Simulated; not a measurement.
# Ag8Rb2Au2, PBE: a self-consistent calculation at fixed positions

Program: an electronic-structure code (development build), plane waves with its own PAW datasets. The cell is a known structure type with other elements put in, at an estimated volume. It was generated, and needn't be a real material.

## Input

Lengths are in Å, energies in eV and positions fractional. Keys for the starting density, mixing and convergence are left out.

```yaml
crystal:
  lattice:
    - [0.0, 5.525888, 0.0]
    - [1.259916, -2.762944, 5.720006]
    - [9.138033, 0.0, 0.0]
  atoms:
    - { symbol: Ag, position: [0.313, 0.0374, 0.1446] }
    - { symbol: Ag, position: [0.7756, 0.9626, 0.3554] }
    - { symbol: Ag, position: [0.687, 0.9626, 0.8554] }
    - { symbol: Ag, position: [0.2244, 0.0374, 0.6446] }
    - { symbol: Rb, position: [0.7263, 0.5, 0.75] }
    - { symbol: Rb, position: [0.2737, 0.5, 0.25] }
    - { symbol: Ag, position: [0.1645, 0.371, 0.9306] }
    - { symbol: Ag, position: [0.2935, 0.629, 0.5694] }
    - { symbol: Ag, position: [0.8355, 0.629, 0.0694] }
    - { symbol: Ag, position: [0.7065, 0.371, 0.4306] }
    - { symbol: Au, position: [0.0, 0.0, 0.0] }
    - { symbol: Au, position: [0.5, 0.0, 0.5] }
kpoints:
  mp_grid: { grid: [4, 3, 2], shift: [0.0, 0.0, 0.0] }
magnetization:
  spin_polarized: false
scf:
  occupations: { method: fermi_dirac, width: 0.0111 }
  lower_state_search: "off"
hamiltonian:
  pseudopotentials: { kind: paw }
  xc: pbe
basis:
  ecutwfc: 420
```

## Result

- Free energy: -93536.4164 eV per cell, -7794.7014 eV per atom (its zero depends on the PAW datasets)
- Energy extrapolated to zero smearing: -93536.4147 eV per cell
- Valence electrons: 208
- k-points at the start of the run: 14
- Spin: not polarised

Electrons near each atom are the smooth valence density's integral over a sphere (radii in Å: Ag 1.40, Rb 1.40, Au 1.40). The spheres may overlap, only waves up to 11 Å⁻¹ are summed, and the values aren't ionic charges.

| Atom | Electrons |
|---|---|
| Ag 1 | 18.43 |
| Ag 2 | 18.43 |
| Ag 3 | 18.43 |
| Ag 4 | 18.43 |
| Rb 5 | 7.53 |
| Rb 6 | 7.53 |
| Ag 7 | 18.49 |
| Ag 8 | 18.49 |
| Ag 9 | 18.49 |
| Ag 10 | 18.49 |
| Au 11 | 19.37 |
| Au 12 | 19.37 |

Long-wave Fourier components of the smooth valence density, as its integral over the cell times exp(-iG·r), in electrons:

| h k l | d, Å | Re | Im |
|---|---|---|---|
| 0 1 0 | 5.720 | 38.1 | 0.00 |
| 1 0 0 | 4.976 | -1.40 | 0.00 |
| 1 -1 0 | 4.976 | 1.40 | 0.00 |
| 1 0 1 | 4.530 | 55.7 | 0.00 |
| 1 -1 -1 | 4.530 | 55.8 | 0.00 |
| 0 0 2 | 4.462 | 43.1 | 0.00 |
| 1 0 -1 | 4.183 | 27.1 | 0.00 |
| 1 -1 1 | 4.183 | 27.2 | 0.00 |
| 0 1 2 | 3.955 | 18.7 | 0.00 |
| 1 0 2 | 3.488 | -46.4 | 0.00 |
| 1 -1 -2 | 3.488 | 46.5 | 0.00 |
| 0 1 -2 | 3.200 | -19.6 | 0.00 |
| 1 0 -2 | 3.178 | 57.6 | 0.00 |
| 1 -1 2 | 3.178 | -57.6 | 0.00 |

This state isn't known to be the ground state.
